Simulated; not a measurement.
# Bi2V2N8, r2SCAN: a self-consistent calculation at fixed positions

Program: an electronic-structure code (development build), plane waves with its own PAW datasets. The cell is a known structure type with other elements put in, at an estimated volume. It was generated, and needn't be a real material.

## Input

Lengths are in Å, energies in eV and positions fractional. Keys for the starting density, mixing and convergence are left out.

```yaml
crystal:
  lattice:
    - [0.0, 5.26641774, 0.0]
    - [5.26641774, 0.0, 0.0]
    - [2.63320937, 2.63320937, -5.99677861]
  atoms:
    - { symbol: Bi, position: [0.875, 0.625, 0.75] }
    - { symbol: Bi, position: [0.125, 0.375, 0.25] }
    - { symbol: V, position: [0.375, 0.125, 0.75] }
    - { symbol: V, position: [0.625, 0.875, 0.25] }
    - { symbol: "N", position: [0.7019, 0.3409, 0.5932] }
    - { symbol: "N", position: [0.8409, 0.7049, 0.0932] }
    - { symbol: "N", position: [0.2049, 0.0659, 0.5932] }
    - { symbol: "N", position: [0.5659, 0.2019, 0.0932] }
    - { symbol: "N", position: [0.2981, 0.6591, 0.4068] }
    - { symbol: "N", position: [0.1591, 0.2951, 0.9068] }
    - { symbol: "N", position: [0.7951, 0.9341, 0.4068] }
    - { symbol: "N", position: [0.4341, 0.7981, 0.9068] }
kpoints:
  mp_grid: { grid: [4, 4, 3], shift: [0.0, 0.0, 0.0] }
magnetization:
  spin_polarized: false
scf:
  occupations: { method: fermi_dirac, width: 0.0926 }
  lower_state_search: "off"
hamiltonian:
  pseudopotentials: { kind: paw }
  xc: r2scan
basis:
  ecutwfc: 500
```

## Result

- Free energy: -33723.0410 eV per cell, -2810.2534 eV per atom (its zero depends on the PAW datasets)
- Energy extrapolated to zero smearing: -33722.9144 eV per cell
- Valence electrons: 96
- k-points at the start of the run: 26
- Spin: not polarised

Electrons near each atom are the smooth valence density's integral over a sphere (radii in Å: Bi 1.40, V 1.40, N 1.02). The spheres may overlap, only waves up to 11 Å⁻¹ are summed, and the values aren't ionic charges.

| Atom | Electrons |
|---|---|
| Bi 1 | 12.50 |
| Bi 2 | 12.50 |
| V 3 | 14.21 |
| V 4 | 14.21 |
| N 5 | 4.69 |
| N 6 | 4.69 |
| N 7 | 4.69 |
| N 8 | 4.69 |
| N 9 | 4.69 |
| N 10 | 4.69 |
| N 11 | 4.69 |
| N 12 | 4.69 |

Long-wave Fourier components of the smooth valence density, as its integral over the cell times exp(-iG·r), in electrons:

| h k l | d, Å | Re | Im |
|---|---|---|---|
| 0 1 0 | 4.822 | 2.58 | 0.00 |
| 0 1 1 | 4.822 | 2.58 | 0.00 |
| 1 0 0 | 4.822 | -2.58 | 0.00 |
| 1 0 1 | 4.822 | 2.58 | 0.00 |
| 0 1 2 | 3.184 | -7.46 | 0.00 |
| 1 0 2 | 3.184 | 7.46 | 0.00 |
| 0 1 -1 | 3.184 | -7.46 | 0.00 |
| 1 0 -1 | 3.184 | -7.46 | 0.00 |
| 1 1 0 | 3.164 | -33.6 | 0.00 |
| 1 1 2 | 3.164 | 33.6 | 0.00 |
| 1 -1 1 | 3.164 | 33.6 | 0.00 |
| 1 -1 -1 | 3.164 | -33.6 | 0.00 |
| 0 0 2 | 2.998 | -21.6 | 0.00 |
| 0 2 1 | 2.633 | 14.7 | 0.00 |

This state isn't known to be the ground state.
